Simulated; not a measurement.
# PdF2, PBE: a self-consistent calculation at fixed positions

Program: an electronic-structure code (development build), plane waves with its own PAW datasets. The system is an isolated atom, molecule or cluster in a periodic box.

## Input

Lengths are in Å, energies in eV and positions fractional. Keys for the starting density, mixing and convergence are left out.

```yaml
crystal:
  lattice:
    - [10.702479, 0.0, 0.0]
    - [0.0, 9.531634, 0.0]
    - [0.0, 0.0, 12.262405]
  atoms:
    - { symbol: Pd, position: [0.499811364, 0.495377043, 0.499565901] }
    - { symbol: F, position: [0.5804072, 0.528865341, 0.366215525] }
    - { symbol: F, position: [0.4195928, 0.471134659, 0.633784475] }
kpoints:
  mp_grid: { grid: [1, 1, 1], shift: [0.0, 0.0, 0.0] }
magnetization:
  spin_polarized: false
scf:
  occupations: { method: cold, width: 0.0437 }
  lower_state_search: "off"
hamiltonian:
  pseudopotentials: { kind: paw }
  xc: pbe
basis:
  ecutwfc: 420
```

## Result

- Free energy: -8584.9560 eV per cell, -2861.6520 eV per atom (its zero depends on the PAW datasets)
- Energy extrapolated to zero smearing: -8584.9508 eV per cell
- Valence electrons: 32
- k-points at the start of the run: 1
- Spin: not polarised

Electrons near each atom are the smooth valence density's integral over a sphere (radii in Å: Pd 1.40, F 0.96). The spheres may overlap, only waves up to 11 Å⁻¹ are summed, and the values aren't ionic charges.

| Atom | Electrons |
|---|---|
| Pd 1 | 17.27 |
| F 2 | 6.65 |
| F 3 | 6.65 |

Long-wave Fourier components of the smooth valence density, as its integral over the cell times exp(-iG·r), in electrons:

| h k l | d, Å | Re | Im |
|---|---|---|---|
| 0 0 1 | 12.262 | -26.5 | -0.05 |
| 1 0 0 | 10.703 | -29.2 | -0.02 |
| 0 1 0 | 9.532 | -30.6 | -0.48 |
| 1 0 1 | 8.063 | 29.6 | 0.06 |
| 1 0 -1 | 8.063 | 19.4 | -0.03 |
| 0 1 1 | 7.526 | 27.2 | 0.51 |
| 0 1 -1 | 7.526 | 23.4 | 0.42 |
| 1 1 0 | 7.118 | 26.7 | 0.48 |
| 1 -1 0 | 7.118 | 29.2 | -0.45 |
| 1 1 1 | 6.156 | -29.1 | -0.52 |
| 1 1 -1 | 6.156 | -16.2 | -0.43 |
| 1 -1 1 | 6.156 | -27.5 | 0.39 |
| 1 -1 -1 | 6.156 | -21.0 | 0.48 |
| 0 0 2 | 6.131 | 14.0 | 0.09 |

This state isn't known to be the ground state.
